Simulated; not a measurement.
# Cu4As4O14, LDA: a self-consistent calculation at fixed positions

Program: an electronic-structure code (development build), plane waves with its own PAW datasets. The cell is strained, with displaced atoms. It was generated, and needn't be a real material.

## Input

Lengths are in Å, energies in eV and positions fractional. Keys for the starting density, mixing and convergence are left out.

```yaml
crystal:
  lattice:
    - [3.557521, 4.258758, -0.013508]
    - [3.547263, -4.249961, -0.038823]
    - [3.432038, -0.023768, -9.354497]
  atoms:
    - { symbol: Cu, position: [0.292873, 0.664858, 0.258238] }
    - { symbol: Cu, position: [0.291065, 0.672865, 0.75258] }
    - { symbol: Cu, position: [0.674494, 0.313603, 0.2432] }
    - { symbol: Cu, position: [0.681685, 0.310211, 0.75186] }
    - { symbol: As, position: [0.211399, 0.192618, 0.053812] }
    - { symbol: As, position: [0.174571, 0.196157, 0.557193] }
    - { symbol: As, position: [0.794212, 0.7884, 0.459901] }
    - { symbol: As, position: [0.781336, 0.796522, 0.956391] }
    - { symbol: O, position: [0.989456, 0.992149, 0.999122] }
    - { symbol: O, position: [0.000737, 0.026192, 0.5025] }
    - { symbol: O, position: [0.385012, 0.403995, 0.374202] }
    - { symbol: O, position: [0.395617, 0.399594, 0.887438] }
    - { symbol: O, position: [0.612619, 0.614213, 0.114004] }
    - { symbol: O, position: [0.61293, 0.612346, 0.629588] }
    - { symbol: O, position: [0.379593, 0.057092, 0.160416] }
    - { symbol: O, position: [0.380185, 0.061436, 0.660246] }
    - { symbol: O, position: [0.940803, 0.605961, 0.345556] }
    - { symbol: O, position: [0.945154, 0.622836, 0.858565] }
    - { symbol: O, position: [0.601329, 0.943964, 0.338288] }
    - { symbol: O, position: [0.61611, 0.936318, 0.850168] }
    - { symbol: O, position: [0.057398, 0.368638, 0.151797] }
    - { symbol: O, position: [0.060606, 0.387977, 0.661675] }
kpoints:
  mp_grid: { grid: [4, 4, 2], shift: [0.0, 0.5, 0.5] }
magnetization:
  spin_polarized: false
scf:
  occupations: { method: fermi_dirac }
  lower_state_search: "off"
hamiltonian:
  pseudopotentials: { kind: paw }
  xc: lda
basis:
  ecutwfc: 420
```

## Result

- Free energy: -53071.0162 eV per cell, -2412.3189 eV per atom (its zero depends on the PAW datasets)
- Energy extrapolated to zero smearing: -53070.8457 eV per cell
- Valence electrons: 220
- k-points at the start of the run: 16
- Spin: not polarised

Electrons near each atom are the smooth valence density's integral over a sphere (radii in Å: Cu 1.40, As 1.40, O 0.95). The spheres may overlap, only waves up to 11 Å⁻¹ are summed, and the values aren't ionic charges.

| Atom | Electrons |
|---|---|
| Cu 1 | 18.90 |
| Cu 2 | 18.68 |
| Cu 3 | 18.64 |
| Cu 4 | 18.65 |
| As 5 | 16.08 |
| As 6 | 16.47 |
| As 7 | 15.30 |
| As 8 | 17.00 |
| O 9 | 5.92 |
| O 10 | 6.10 |
| O 11 | 5.62 |
| O 12 | 5.67 |
| O 13 | 5.82 |
| O 14 | 5.70 |
| O 15 | 5.67 |
| O 16 | 5.54 |
| O 17 | 5.57 |
| O 18 | 5.67 |
| O 19 | 5.48 |
| O 20 | 5.69 |
| O 21 | 5.65 |
| O 22 | 5.63 |

Long-wave Fourier components of the smooth valence density, as its integral over the cell times exp(-iG·r), in electrons:

| h k l | d, Å | Re | Im |
|---|---|---|---|
| 0 0 1 | 9.329 | 2.22 | 0.48 |
| 1 0 0 | 5.252 | -11.0 | -1.46 |
| 0 1 0 | 5.229 | -16.5 | -1.35 |
| 1 0 1 | 5.229 | -4.95 | 3.61 |
| 0 1 1 | 5.228 | -0.27 | 1.08 |
| 0 0 2 | 4.664 | -31.0 | -1.61 |
| 1 -1 0 | 4.254 | 13.6 | 1.01 |
| 1 0 -1 | 4.120 | -2.30 | -0.27 |
| 0 1 -1 | 4.098 | 1.63 | -1.02 |
| 0 1 2 | 4.097 | 10.5 | 0.86 |
| 1 0 2 | 4.087 | 14.2 | 3.12 |
| 1 -1 -1 | 3.880 | 1.92 | -2.54 |
| 1 -1 1 | 3.862 | -0.13 | -3.13 |
| 1 1 1 | 3.552 | -0.22 | 3.35 |

This state isn't known to be the ground state.
